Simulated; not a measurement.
# NdNi, PBE: a self-consistent calculation at fixed positions

Program: an electronic-structure code (development build), plane waves with its own PAW datasets. The cell is a known structure type with other elements put in, at an estimated volume. It was generated, and needn't be a real material.

## Input

Lengths are in Å, energies in eV and positions fractional. Keys for the starting density, mixing and convergence are left out.

```yaml
crystal:
  lattice:
    - [0.0, 2.788178, 2.788178]
    - [2.788178, 0.0, 2.788178]
    - [2.788178, 2.788178, 0.0]
  atoms:
    - { symbol: Nd, position: [0.0, 0.0, 0.0] }
    - { symbol: Ni, position: [0.5, 0.5, 0.5] }
kpoints:
  mp_grid: { grid: [6, 6, 6], shift: [0.0, 0.0, 0.0] }
magnetization:
  spin_polarized: false
scf:
  occupations: { method: fermi_dirac }
  lower_state_search: "off"
hamiltonian:
  pseudopotentials: { kind: paw }
  xc: pbe
basis:
  ecutwfc: 420
```

## Result

- Free energy: -13169.5977 eV per cell, -6584.7988 eV per atom (its zero depends on the PAW datasets)
- Energy extrapolated to zero smearing: -13169.3254 eV per cell
- Valence electrons: 32
- k-points at the start of the run: 16
- Spin: not polarised

Electrons near each atom are the smooth valence density's integral over a sphere (radii in Å: Nd 1.40, Ni 1.38). The spheres may overlap, only waves up to 11 Å⁻¹ are summed, and the values aren't ionic charges.

| Atom | Electrons |
|---|---|
| Nd 1 | 11.62 |
| Ni 2 | 17.59 |

Long-wave Fourier components of the smooth valence density, as the integral over the cell of the density times exp(-iG·r), in electrons:

| h k l | d, Å | Re | Im |
|---|---|---|---|
| 0 0 1 | 3.220 | -6.97 | 0.00 |
| 0 1 0 | 3.220 | -6.97 | 0.00 |
| 1 0 0 | 3.220 | -6.97 | 0.00 |
| 1 1 1 | 3.220 | -6.97 | 0.00 |
| 0 1 1 | 2.788 | 19.0 | 0.00 |
| 1 0 1 | 2.788 | 19.0 | 0.00 |
| 1 1 0 | 2.788 | 19.0 | 0.00 |
| 0 1 -1 | 1.972 | 13.4 | 0.00 |
| 1 0 -1 | 1.972 | 13.4 | 0.00 |
| 1 1 2 | 1.972 | 13.4 | 0.00 |
| 1 2 1 | 1.972 | 13.4 | 0.00 |
| 1 -1 0 | 1.972 | 13.4 | 0.00 |
| 2 1 1 | 1.972 | 13.4 | 0.00 |
| 0 1 2 | 1.681 | -7.09 | 0.00 |

This state isn't known to be the ground state. Spin polarisation was switched off, and a magnetic state may lie much lower.
